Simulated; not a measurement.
# S2KCr, a composed functional: a self-consistent calculation at fixed positions

Program: an electronic-structure code (development build), plane waves with its own PAW datasets. The cell is strained, with displaced atoms. It was generated, and needn't be a real material.

## Input

Lengths are in Å, energies in eV and positions fractional. Keys for the starting density, mixing and convergence are left out.

```yaml
crystal:
  lattice:
    - [3.581149, 0.084463, -0.03675]
    - [-1.717427, 2.973511, 0.086945]
    - [-0.12041, -1.856134, 7.176863]
  atoms:
    - { symbol: S, position: [0.399228, 0.488704, 0.84349] }
    - { symbol: S, position: [0.771955, 0.433883, 0.136085] }
    - { symbol: K, position: [0.474789, 0.00564, 0.508962] }
    - { symbol: Cr, position: [0.003399, 0.939804, 0.988966], spin: 3.0 }
kpoints:
  mp_grid: { grid: [6, 6, 3], shift: [0, 0, 0] }
magnetization:
  spin_polarized: true
scf:
  occupations: { method: fermi_dirac }
hamiltonian:
  pseudopotentials: { kind: paw }
  xc:
    exchange: pbe
    correlation: pbe
    exx: [{ coeff: 0.169, omega: 0.778 }, { coeff: 0.135 }]
basis:
  ecutwfc: 420
```

## Result

- Free energy: -6722.6845 eV per cell, -1680.6711 eV per atom (its zero depends on the PAW datasets)
- Energy extrapolated to zero smearing: -6722.6845 eV per cell
- Valence electrons: 35
- k-points at the start of the run: 56
- Spin: collinear
- Total spin moment of the cell: about 3.0 μB

Electrons near each atom are the smooth valence density's integral over a sphere (radii in Å: S 1.32, K 1.40, Cr 1.40). The spheres may overlap, only waves up to 11 Å⁻¹ are summed, and the values aren't ionic charges. The spin moments are the program's own, from other spheres that don't overlap.

| Atom | Electrons | Spin moment, μB |
|---|---|---|
| S 1 | 5.75 | -0.01 |
| S 2 | 5.68 | -0.04 |
| K 3 | 7.88 | 0.01 |
| Cr 4 | 14.14 | 2.41 |

Long-wave Fourier components of the smooth valence density, as its integral over the cell times exp(-iG·r), in electrons:

| h k l | d, Å | Re | Im |
|---|---|---|---|
| 0 0 1 | 7.216 | 11.4 | 1.75 |
| 0 0 2 | 3.608 | 14.0 | 0.54 |
| 1 0 0 | 3.112 | 2.51 | 0.08 |
| 1 0 -1 | 3.015 | 10.0 | 3.30 |
| 1 -1 0 | 3.000 | 4.53 | -5.47 |
| 0 1 -1 | 2.964 | 1.49 | 2.33 |
| 0 1 0 | 2.935 | 8.55 | 2.04 |
| 1 -1 1 | 2.872 | 11.0 | -0.16 |
| 1 0 1 | 2.723 | 15.4 | -0.15 |
| 1 -1 -1 | 2.679 | 14.8 | -5.75 |
| 0 1 -2 | 2.582 | 14.2 | 2.53 |
| 1 0 -2 | 2.538 | 1.86 | -0.56 |
| 0 1 1 | 2.526 | 0.71 | 3.16 |
| 1 -1 2 | 2.427 | 1.09 | -0.33 |

This state isn't known to be the ground state.
